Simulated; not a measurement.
# La2In4S7, r2SCAN: a self-consistent calculation at fixed positions

Program: an electronic-structure code (development build), plane waves with its own PAW datasets. The cell is a crystal's, with a point defect. It was generated, and needn't be a real material.

## Input

Lengths are in Å, energies in eV and positions fractional. Keys for the starting density, mixing and convergence are left out.

```yaml
crystal:
  lattice:
    - [-0.002955, 5.630758, 5.621461]
    - [5.569881, 0.026563, 5.591942]
    - [5.585846, 5.617204, 0.010599]
  atoms:
    - { symbol: La, position: [0.007438, 0.002565, 0.997174] }
    - { symbol: La, position: [0.247008, 0.251247, 0.244441] }
    - { symbol: In, position: [0.617619, 0.631831, 0.620456] }
    - { symbol: In, position: [0.130547, 0.622129, 0.626499] }
    - { symbol: In, position: [0.620774, 0.620347, 0.129549] }
    - { symbol: In, position: [0.610277, 0.12727, 0.633121] }
    - { symbol: S, position: [0.380078, 0.406952, 0.405444] }
    - { symbol: S, position: [0.421986, 0.859543, 0.86362] }
    - { symbol: S, position: [0.405115, 0.38256, 0.820392] }
    - { symbol: S, position: [0.86615, 0.425351, 0.86185] }
    - { symbol: S, position: [0.806115, 0.399849, 0.393078] }
    - { symbol: S, position: [0.861959, 0.85956, 0.849552] }
    - { symbol: S, position: [0.860875, 0.847066, 0.432721] }
kpoints:
  mp_grid: { grid: [3, 3, 3], shift: [0.5, 0.0, 0.0] }
magnetization:
  spin_polarized: false
scf:
  occupations: { method: fermi_dirac }
  lower_state_search: "off"
hamiltonian:
  pseudopotentials: { kind: paw }
  xc: r2scan
total_charge: 1
basis:
  ecutwfc: 500
```

## Result

- Free energy: -41337.4009 eV per cell, -3179.8001 eV per atom (its zero depends on the PAW datasets)
- Energy extrapolated to zero smearing: -41337.3213 eV per cell
- Valence electrons: 115
- k-points at the start of the run: 14
- Spin: not polarised

Electrons near each atom are the smooth valence density's integral over a sphere (radii in Å: La 1.40, In 1.40, S 1.32). The spheres may overlap, only waves up to 11 Å⁻¹ are summed, and the values aren't ionic charges.

| Atom | Electrons |
|---|---|
| La 1 | 8.17 |
| La 2 | 8.08 |
| In 3 | 11.35 |
| In 4 | 11.41 |
| In 5 | 11.37 |
| In 6 | 11.39 |
| S 7 | 5.43 |
| S 8 | 5.41 |
| S 9 | 5.44 |
| S 10 | 5.41 |
| S 11 | 5.40 |
| S 12 | 5.35 |
| S 13 | 5.37 |

Long-wave Fourier components of the smooth valence density, as its integral over the cell times exp(-iG·r), in electrons:

| h k l | d, Å | Re | Im |
|---|---|---|---|
| 1 0 0 | 6.481 | -9.56 | 13.2 |
| 1 1 1 | 6.476 | -9.58 | -16.4 |
| 0 0 1 | 6.460 | -8.25 | 16.0 |
| 0 1 0 | 6.435 | -15.0 | 7.90 |
| 1 0 1 | 5.611 | 0.99 | -5.14 |
| 1 1 0 | 5.601 | -0.71 | 4.10 |
| 0 1 1 | 5.579 | 1.21 | 4.20 |
| 2 1 1 | 3.978 | 9.38 | -0.07 |
| 1 1 2 | 3.961 | 9.56 | -0.77 |
| 1 0 -1 | 3.960 | 9.27 | 0.60 |
| 1 -1 0 | 3.951 | 16.4 | -1.88 |
| 0 1 -1 | 3.950 | 16.4 | -1.29 |
| 1 2 1 | 3.946 | 16.7 | 3.01 |
| 2 1 2 | 3.389 | 18.6 | -14.2 |

This state isn't known to be the ground state.
